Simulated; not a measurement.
# B3C2Y2, PBE: a self-consistent calculation at fixed positions

Program: an electronic-structure code (development build), plane waves with its own PAW datasets. The cell is strained, with displaced atoms. It was generated, and needn't be a real material.

## Input

Lengths are in Å, energies in eV and positions fractional. Keys for the starting density, mixing and convergence are left out.

```yaml
crystal:
  lattice:
    - [3.290616, -0.006919, -0.028454]
    - [1.659294, -6.854594, 0.009656]
    - [0.030343, 0.0126, -3.623796]
  atoms:
    - { symbol: B, position: [0.994127, 0.996947, 0.987683] }
    - { symbol: C, position: [0.104489, 0.786238, 0.990776] }
    - { symbol: C, position: [0.873587, 0.211191, 0.998916] }
    - { symbol: B, position: [0.218315, 0.568121, 0.007675] }
    - { symbol: B, position: [0.789775, 0.437702, 0.997187] }
    - { symbol: "Y", position: [0.359382, 0.271927, 0.509426] }
    - { symbol: "Y", position: [0.625146, 0.727349, 0.501506] }
kpoints:
  mp_grid: { grid: [6, 3, 5], shift: [0.0, 0.0, 0.0] }
magnetization:
  spin_polarized: false
scf:
  occupations: { method: fermi_dirac }
  lower_state_search: "off"
hamiltonian:
  pseudopotentials: { kind: paw }
  xc: pbe
basis:
  ecutwfc: 420
```

## Result

- Free energy: -8670.4556 eV per cell, -1238.6365 eV per atom (its zero depends on the PAW datasets)
- Energy extrapolated to zero smearing: -8670.4205 eV per cell
- Valence electrons: 39
- k-points at the start of the run: 46
- Spin: not polarised

Electrons near each atom are the smooth valence density's integral over a sphere (radii in Å: B 1.15, C 1.06, Y 1.40). The spheres may overlap, only waves up to 11 Å⁻¹ are summed, and the values aren't ionic charges.

| Atom | Electrons |
|---|---|
| B 1 | 3.61 |
| C 2 | 4.35 |
| C 3 | 4.26 |
| B 4 | 3.43 |
| B 5 | 3.32 |
| Y 6 | 9.14 |
| Y 7 | 9.15 |

Long-wave Fourier components of the smooth valence density, as its integral over the cell times exp(-iG·r), in electrons:

| h k l | d, Å | Re | Im |
|---|---|---|---|
| 0 1 0 | 6.851 | -3.15 | 0.14 |
| 0 0 1 | 3.623 | -1.77 | 0.72 |
| 0 2 0 | 3.425 | -12.7 | -0.16 |
| 0 1 -1 | 3.212 | 1.40 | -0.05 |
| 1 1 0 | 3.202 | -0.93 | 0.02 |
| 1 0 0 | 3.196 | -1.54 | -0.07 |
| 0 1 1 | 3.194 | 1.78 | 0.23 |
| 1 2 0 | 2.675 | 6.14 | 0.46 |
| 1 -1 0 | 2.664 | 5.37 | 0.25 |
| 0 2 -1 | 2.498 | 7.04 | 0.31 |
| 0 2 1 | 2.481 | 6.63 | -0.37 |
| 1 0 1 | 2.419 | 9.49 | 0.42 |
| 1 1 1 | 2.417 | 9.13 | 0.52 |
| 1 1 -1 | 2.382 | 9.15 | 0.56 |

This state isn't known to be the ground state.
